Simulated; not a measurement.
# Ca2Cd2Sn2, a composed functional: a self-consistent calculation at fixed positions

Program: an electronic-structure code (development build), plane waves with its own PAW datasets. The cell is a known structure type with other elements put in, then strained and with its atoms displaced. It was generated, and needn't be a real material.

## Input

Lengths are in Å, energies in eV and positions fractional. Keys for the starting density, mixing and convergence are left out.

```yaml
crystal:
  lattice:
    - [4.892437, 0.021886, 0.047334]
    - [-2.427264, 4.214004, 0.095396]
    - [0.077565, 0.225287, 8.054262]
  atoms:
    - { symbol: Ca, position: [0.041952, 0.020287, 0.284432] }
    - { symbol: Ca, position: [0.996845, 0.019733, 0.751212] }
    - { symbol: Cd, position: [0.353071, 0.698667, 0.074682] }
    - { symbol: Cd, position: [0.668837, 0.358995, 0.535607] }
    - { symbol: Sn, position: [0.297471, 0.651011, 0.464793] }
    - { symbol: Sn, position: [0.610003, 0.297351, 0.968568] }
kpoints:
  mp_grid: { grid: [3, 3, 1], shift: [0, 0, 0] }
magnetization:
  spin_polarized: false
scf:
  occupations: { method: fermi_dirac, width: 0.0249 }
hamiltonian:
  pseudopotentials: { kind: paw }
  xc: { preset: r2scan0, exx: 0.194 }
basis:
  ecutwfc: 500
```

## Result

The hybrid ran on the mesh above. Its free energy and density were then corrected to a 4×4×3 mesh, by adding the change that an r2SCAN run showed between the two meshes.

- Free energy: -32259.0473 eV per cell, -5376.5079 eV per atom (its zero depends on the PAW datasets)
- Valence electrons: 88
- k-points at the start of the run: 5
- Spin: not polarised

Electrons near each atom are the smooth valence density's integral over a sphere (radii in Å: Ca 1.40, Cd 1.40, Sn 1.40). The spheres may overlap, only waves up to 11 Å⁻¹ are summed, and the values aren't ionic charges.

| Atom | Electrons |
|---|---|
| Ca 1 | 8.39 |
| Ca 2 | 8.32 |
| Cd 3 | 18.80 |
| Cd 4 | 18.80 |
| Sn 5 | 12.39 |
| Sn 6 | 12.33 |

Long-wave Fourier components of the smooth valence density, as the integral over the cell of the density times exp(-iG·r), in electrons:

| h k l | d, Å | Re | Im |
|---|---|---|---|
| 0 0 1 | 8.044 | -3.25 | -4.41 |
| 1 0 0 | 4.247 | -15.0 | -3.88 |
| 0 1 0 | 4.220 | -10.6 | -0.52 |
| 1 -1 0 | 4.217 | -11.5 | -3.02 |
| 0 0 2 | 4.022 | 29.1 | -8.34 |
| 1 0 1 | 3.827 | -20.6 | -6.38 |
| 0 1 1 | 3.826 | 19.5 | 8.74 |
| 1 -1 -1 | 3.753 | -12.0 | 5.61 |
| 1 -1 1 | 3.717 | 9.04 | 12.3 |
| 1 0 -1 | 3.688 | 6.76 | -10.4 |
| 0 1 -1 | 3.654 | -6.22 | 6.97 |
| 0 1 2 | 2.996 | -20.9 | 4.82 |
| 1 0 2 | 2.988 | -30.6 | 11.4 |
| 1 -1 -2 | 2.928 | -30.1 | -13.0 |

This state isn't known to be the ground state.
